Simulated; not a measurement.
# TbGaPd3, r2SCAN +U: a self-consistent calculation at fixed positions

Program: an electronic-structure code (development build), plane waves with its own PAW datasets. The cell is a known structure type with other elements put in, then strained and with its atoms displaced. It was generated, and needn't be a real material.

## Input

Lengths are in Å, energies in eV and positions fractional. Keys for the starting density, mixing and convergence are left out.

```yaml
crystal:
  lattice:
    - [4.36707, -0.08011, -0.066085]
    - [-0.08011, 4.534942, 0.109039]
    - [-0.066085, 0.109039, 4.208652]
  atoms:
    - { symbol: Tb, position: [0.018006, 0.996672, 0.008565] }
    - { symbol: Ga, position: [0.48541, 0.505019, 0.486102] }
    - { symbol: Pd, position: [0.003782, 0.50413, 0.498552] }
    - { symbol: Pd, position: [0.504254, 0.980454, 0.499785] }
    - { symbol: Pd, position: [0.473944, 0.50395, 0.006089] }
kpoints:
  mp_grid: { grid: [4, 4, 4], shift: [0.0, 0.0, 0.0] }
magnetization:
  spin_polarized: false
scf:
  occupations: { method: fermi_dirac, width: 0.0895 }
hamiltonian:
  pseudopotentials: { kind: paw }
  xc: r2scan
  hubbard: { projectors: atomic, sites: [{ species: Pd, l: d, u_eff: 1.22 }] }
basis:
  ecutwfc: 500
```

## Result

- Free energy: -34698.5695 eV per cell, -6939.7139 eV per atom (its zero depends on the PAW datasets)
- Energy extrapolated to zero smearing: -34698.4847 eV per cell
- Valence electrons: 86
- k-points at the start of the run: 36
- Spin: not polarised

Electrons near each atom are the smooth valence density's integral over a sphere (radii in Å: Tb 1.40, Ga 1.40, Pd 1.40). The spheres may overlap, only waves up to 11 Å⁻¹ are summed, and the values aren't ionic charges.

| Atom | Electrons |
|---|---|
| Tb 1 | 16.76 |
| Ga 2 | 14.23 |
| Pd 3 | 17.75 |
| Pd 4 | 17.66 |
| Pd 5 | 17.90 |

Eigenvalues of the Hubbard occupation matrices (for one spin):

- Pd 3 4d: 0.96 0.97 0.98 0.98 0.99
- Pd 4 4d: 0.97 0.97 0.97 0.98 0.99
- Pd 5 4d: 0.96 0.97 0.97 0.98 0.99

Long-wave Fourier components of the smooth valence density, as its integral over the cell times exp(-iG·r), in electrons:

| h k l | d, Å | Re | Im |
|---|---|---|---|
| 0 1 0 | 4.529 | -11.0 | 3.22 |
| 1 0 0 | 4.364 | -10.6 | -4.97 |
| 0 0 1 | 4.203 | -10.6 | -2.41 |
| 1 -1 0 | 3.198 | 8.94 | 3.66 |
| 0 1 1 | 3.159 | 9.24 | -0.82 |
| 1 1 0 | 3.089 | 8.94 | 0.57 |
| 1 0 -1 | 3.073 | 9.26 | -3.00 |
| 0 1 -1 | 3.008 | 8.92 | -2.23 |
| 1 0 1 | 2.984 | 8.69 | -1.87 |
| 1 -1 -1 | 2.617 | 32.6 | -0.45 |
| 1 1 1 | 2.504 | 31.3 | -1.10 |
| 1 -1 1 | 2.479 | 30.8 | -3.44 |
| 1 1 -1 | 2.474 | 30.8 | 1.93 |
| 0 2 0 | 2.264 | 42.6 | 1.16 |

This state isn't known to be the ground state.
